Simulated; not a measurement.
# Ag3Bi3S6, PBE: a self-consistent calculation at fixed positions

Program: an electronic-structure code (development build), plane waves with its own PAW datasets. The cell is strained, with displaced atoms. It was generated, and needn't be a real material.

## Input

Lengths are in Å, energies in eV and positions fractional. Keys for the starting density, mixing and convergence are left out.

```yaml
crystal:
  lattice:
    - [2.026004, 3.454896, -0.038752]
    - [-2.04724, 3.467156, -0.049226]
    - [0.04905, -0.237869, 19.269954]
  atoms:
    - { symbol: Ag, position: [0.986212, 0.027881, 0.997777] }
    - { symbol: Ag, position: [0.342563, 0.29096, 0.673351] }
    - { symbol: Ag, position: [0.676767, 0.668954, 0.32509] }
    - { symbol: Bi, position: [0.030957, 0.995952, 0.506957] }
    - { symbol: Bi, position: [0.303331, 0.360211, 0.163418] }
    - { symbol: Bi, position: [0.699596, 0.587507, 0.833105] }
    - { symbol: S, position: [0.003526, 0.022787, 0.254685] }
    - { symbol: S, position: [0.982793, 0.023207, 0.74423] }
    - { symbol: S, position: [0.34537, 0.318747, 0.920439] }
    - { symbol: S, position: [0.659541, 0.636255, 0.065878] }
    - { symbol: S, position: [0.35551, 0.34223, 0.406402] }
    - { symbol: S, position: [0.657726, 0.678754, 0.596795] }
kpoints:
  mp_grid: { grid: [5, 5, 1], shift: [0.0, 0.5, 0.0] }
magnetization:
  spin_polarized: false
scf:
  occupations: { method: fermi_dirac }
  lower_state_search: "off"
hamiltonian:
  pseudopotentials: { kind: paw }
  xc: pbe
basis:
  ecutwfc: 420
```

## Result

- Free energy: -65375.8910 eV per cell, -5447.9909 eV per atom (its zero depends on the PAW datasets)
- Energy extrapolated to zero smearing: -65375.8893 eV per cell
- Valence electrons: 138
- k-points at the start of the run: 13
- Spin: not polarised

Electrons near each atom are the smooth valence density's integral over a sphere (radii in Å: Ag 1.40, Bi 1.40, S 1.32). The spheres may overlap, only waves up to 11 Å⁻¹ are summed, and the values aren't ionic charges.

| Atom | Electrons |
|---|---|
| Ag 1 | 17.99 |
| Ag 2 | 17.99 |
| Ag 3 | 17.93 |
| Bi 4 | 12.56 |
| Bi 5 | 12.58 |
| Bi 6 | 12.66 |
| S 7 | 5.23 |
| S 8 | 5.30 |
| S 9 | 5.25 |
| S 10 | 5.24 |
| S 11 | 5.15 |
| S 12 | 5.23 |

Long-wave Fourier components of the smooth valence density, as the integral over the cell of the density times exp(-iG·r), in electrons:

| h k l | d, Å | Re | Im |
|---|---|---|---|
| 0 0 1 | 19.265 | 2.23 | 1.53 |
| 0 0 2 | 9.633 | -2.71 | -0.74 |
| 0 0 3 | 6.422 | 18.7 | 2.18 |
| 0 0 4 | 4.816 | 4.57 | -1.77 |
| 0 0 5 | 3.853 | -4.72 | 1.68 |
| 0 1 0 | 3.519 | -1.29 | -7.01 |
| 1 0 0 | 3.501 | 2.19 | 0.88 |
| 0 1 -1 | 3.473 | -10.0 | -5.79 |
| 1 1 0 | 3.460 | -0.05 | -5.58 |
| 0 1 1 | 3.452 | 13.9 | -1.43 |
| 1 0 -1 | 3.450 | 2.36 | 3.23 |
| 1 0 1 | 3.440 | 13.9 | 1.82 |
| 1 1 -1 | 3.421 | 13.9 | -1.05 |
| 1 1 1 | 3.391 | 4.23 | 0.41 |

This state isn't known to be the ground state.
